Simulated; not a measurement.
# Si2Zn4Se8Cd2, PBEsol: a self-consistent calculation at fixed positions

Program: an electronic-structure code (development build), plane waves with its own PAW datasets. The cell is a known structure type with other elements put in, then strained and with its atoms displaced. It was generated, and needn't be a real material.

## Input

Lengths are in Å, energies in eV and positions fractional. Keys for the starting density, mixing and convergence are left out.

```yaml
crystal:
  lattice:
    - [8.05359, -0.044921, 0.047123]
    - [-0.038301, 6.85989, -0.003524]
    - [0.038752, -0.003399, 6.659446]
  atoms:
    - { symbol: Si, position: [0.999059, 0.685286, 0.365702] }
    - { symbol: Si, position: [0.48758, 0.30915, 0.872665] }
    - { symbol: Zn, position: [0.248173, 0.17307, 0.362751] }
    - { symbol: Zn, position: [0.254189, 0.854843, 0.882376] }
    - { symbol: Zn, position: [0.749747, 0.158078, 0.341727] }
    - { symbol: Zn, position: [0.730431, 0.821069, 0.872302] }
    - { symbol: Se, position: [0.028713, 0.656252, 0.994205] }
    - { symbol: Se, position: [0.519162, 0.338419, 0.52521] }
    - { symbol: Se, position: [0.249013, 0.177585, 0.995347] }
    - { symbol: Se, position: [0.242827, 0.841018, 0.495479] }
    - { symbol: Se, position: [0.747017, 0.166541, 0.023869] }
    - { symbol: Se, position: [0.723429, 0.834348, 0.51322] }
    - { symbol: Se, position: [0.003492, 0.311862, 0.51277] }
    - { symbol: Se, position: [0.496735, 0.707799, 0.962735] }
    - { symbol: Cd, position: [0.982517, 0.346142, 0.881115] }
    - { symbol: Cd, position: [0.50326, 0.686946, 0.361194] }
kpoints:
  mp_grid: { grid: [3, 3, 3], shift: [0.5, 0.5, 0.5] }
magnetization:
  spin_polarized: false
scf:
  occupations: { method: fermi_dirac, width: 0.067 }
  lower_state_search: "off"
hamiltonian:
  pseudopotentials: { kind: paw }
  xc: pbesol
basis:
  ecutwfc: 420
```

## Result

- Free energy: -74129.7861 eV per cell, -4633.1116 eV per atom (its zero depends on the PAW datasets)
- Energy extrapolated to zero smearing: -74129.7745 eV per cell
- Valence electrons: 224
- k-points at the start of the run: 14
- Spin: not polarised

Electrons near each atom are the smooth valence density's integral over a sphere (radii in Å: Si 1.40, Zn 1.40, Se 1.40, Cd 1.40). The spheres may overlap, only waves up to 11 Å⁻¹ are summed, and the values aren't ionic charges.

| Atom | Electrons |
|---|---|
| Si 1 | 3.06 |
| Si 2 | 3.31 |
| Zn 3 | 11.26 |
| Zn 4 | 11.54 |
| Zn 5 | 11.56 |
| Zn 6 | 11.53 |
| Se 7 | 15.28 |
| Se 8 | 15.13 |
| Se 9 | 15.29 |
| Se 10 | 15.18 |
| Se 11 | 15.36 |
| Se 12 | 15.30 |
| Se 13 | 15.12 |
| Se 14 | 15.35 |
| Cd 15 | 19.15 |
| Cd 16 | 19.01 |

Long-wave Fourier components of the smooth valence density, as its integral over the cell times exp(-iG·r), in electrons:

| h k l | d, Å | Re | Im |
|---|---|---|---|
| 1 0 0 | 8.053 | -3.81 | 0.43 |
| 0 1 0 | 6.860 | 6.73 | 0.90 |
| 0 0 1 | 6.659 | 3.98 | 2.55 |
| 1 -1 0 | 5.251 | -9.03 | 30.1 |
| 1 1 0 | 5.193 | -4.33 | -32.4 |
| 1 0 1 | 5.161 | 20.8 | 13.5 |
| 1 0 -1 | 5.103 | 19.9 | -18.3 |
| 0 1 -1 | 4.780 | 2.74 | 6.32 |
| 0 1 1 | 4.776 | -5.87 | -4.57 |
| 1 -1 1 | 4.140 | -15.0 | -4.86 |
| 1 1 1 | 4.109 | -8.66 | -10.7 |
| 1 -1 -1 | 4.107 | -20.0 | 6.97 |
| 1 1 -1 | 4.082 | -15.5 | 13.7 |
| 2 0 0 | 4.026 | -3.56 | -12.5 |

This state isn't known to be the ground state.
